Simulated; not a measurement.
# La4Bi2Zn10, a composed functional: a self-consistent calculation at fixed positions

Program: an electronic-structure code (development build), plane waves with its own PAW datasets. The cell is a known structure type with other elements put in, at an estimated volume. It was generated, and needn't be a real material.

## Input

Lengths are in Å, energies in eV and positions fractional. Keys for the starting density, mixing and convergence are left out.

```yaml
crystal:
  lattice:
    - [4.503623, 0.0, 0.0]
    - [2.251811, -8.323694, 0.0]
    - [0.0, 0.0, -9.068645]
  atoms:
    - { symbol: La, position: [0.7941, 0.4118, 0.75] }
    - { symbol: La, position: [0.2059, 0.5882, 0.25] }
    - { symbol: La, position: [0.0, 0.0, 0.0] }
    - { symbol: La, position: [0.0, 0.0, 0.5] }
    - { symbol: Bi, position: [0.44414, 0.11172, 0.75] }
    - { symbol: Bi, position: [0.55586, 0.88828, 0.25] }
    - { symbol: Zn, position: [0.18537, 0.62926, 0.89151] }
    - { symbol: Zn, position: [0.81463, 0.37074, 0.39151] }
    - { symbol: Zn, position: [0.81463, 0.37074, 0.10849] }
    - { symbol: Zn, position: [0.18537, 0.62926, 0.60849] }
    - { symbol: Zn, position: [0.34295, 0.3141, 0.98612] }
    - { symbol: Zn, position: [0.65705, 0.6859, 0.48612] }
    - { symbol: Zn, position: [0.65705, 0.6859, 0.01388] }
    - { symbol: Zn, position: [0.34295, 0.3141, 0.51388] }
    - { symbol: Zn, position: [0.60411, 0.79178, 0.75] }
    - { symbol: Zn, position: [0.39589, 0.20822, 0.25] }
kpoints:
  mp_grid: { grid: [4, 2, 2], shift: [0.0, 0.0, 0.5] }
magnetization:
  spin_polarized: false
scf:
  occupations: { method: fermi_dirac }
  lower_state_search: "off"
hamiltonian:
  pseudopotentials: { kind: paw }
  xc: { exchange: r2scan, correlation: pbesol }
basis:
  ecutwfc: 500
```

## Result

- Free energy: -83265.2017 eV per cell, -5204.0751 eV per atom (its zero depends on the PAW datasets)
- Energy extrapolated to zero smearing: -83265.1207 eV per cell
- Valence electrons: 194
- k-points at the start of the run: 6
- Spin: not polarised

Electrons near each atom are the smooth valence density's integral over a sphere (radii in Å: La 1.40, Bi 1.40, Zn 1.40). The spheres may overlap, only waves up to 11 Å⁻¹ are summed, and the values aren't ionic charges.

| Atom | Electrons |
|---|---|
| La 1 | 8.29 |
| La 2 | 8.29 |
| La 3 | 8.15 |
| La 4 | 8.15 |
| Bi 5 | 13.15 |
| Bi 6 | 13.15 |
| Zn 7 | 11.40 |
| Zn 8 | 11.40 |
| Zn 9 | 11.40 |
| Zn 10 | 11.40 |
| Zn 11 | 11.43 |
| Zn 12 | 11.43 |
| Zn 13 | 11.43 |
| Zn 14 | 11.43 |
| Zn 15 | 11.29 |
| Zn 16 | 11.29 |

Long-wave Fourier components of the smooth valence density, as its integral over the cell times exp(-iG·r), in electrons:

| h k l | d, Å | Re | Im |
|---|---|---|---|
| 0 1 0 | 8.324 | -19.7 | 0.00 |
| 0 1 1 | 6.132 | -12.3 | 0.00 |
| 0 1 -1 | 6.132 | 12.3 | 0.00 |
| 0 0 2 | 4.534 | 5.86 | 0.00 |
| 1 0 0 | 4.347 | -25.9 | 0.00 |
| 1 1 0 | 4.347 | -25.9 | 0.00 |
| 0 2 0 | 4.162 | -25.1 | 0.00 |
| 0 1 2 | 3.982 | -19.3 | 0.00 |
| 0 1 -2 | 3.982 | -19.3 | 0.00 |
| 1 0 1 | 3.920 | 9.24 | 0.00 |
| 1 0 -1 | 3.920 | -9.24 | 0.00 |
| 1 1 1 | 3.920 | -9.24 | 0.00 |
| 1 1 -1 | 3.920 | 9.24 | 0.00 |
| 0 2 1 | 3.783 | 21.5 | 0.00 |

This state isn't known to be the ground state.
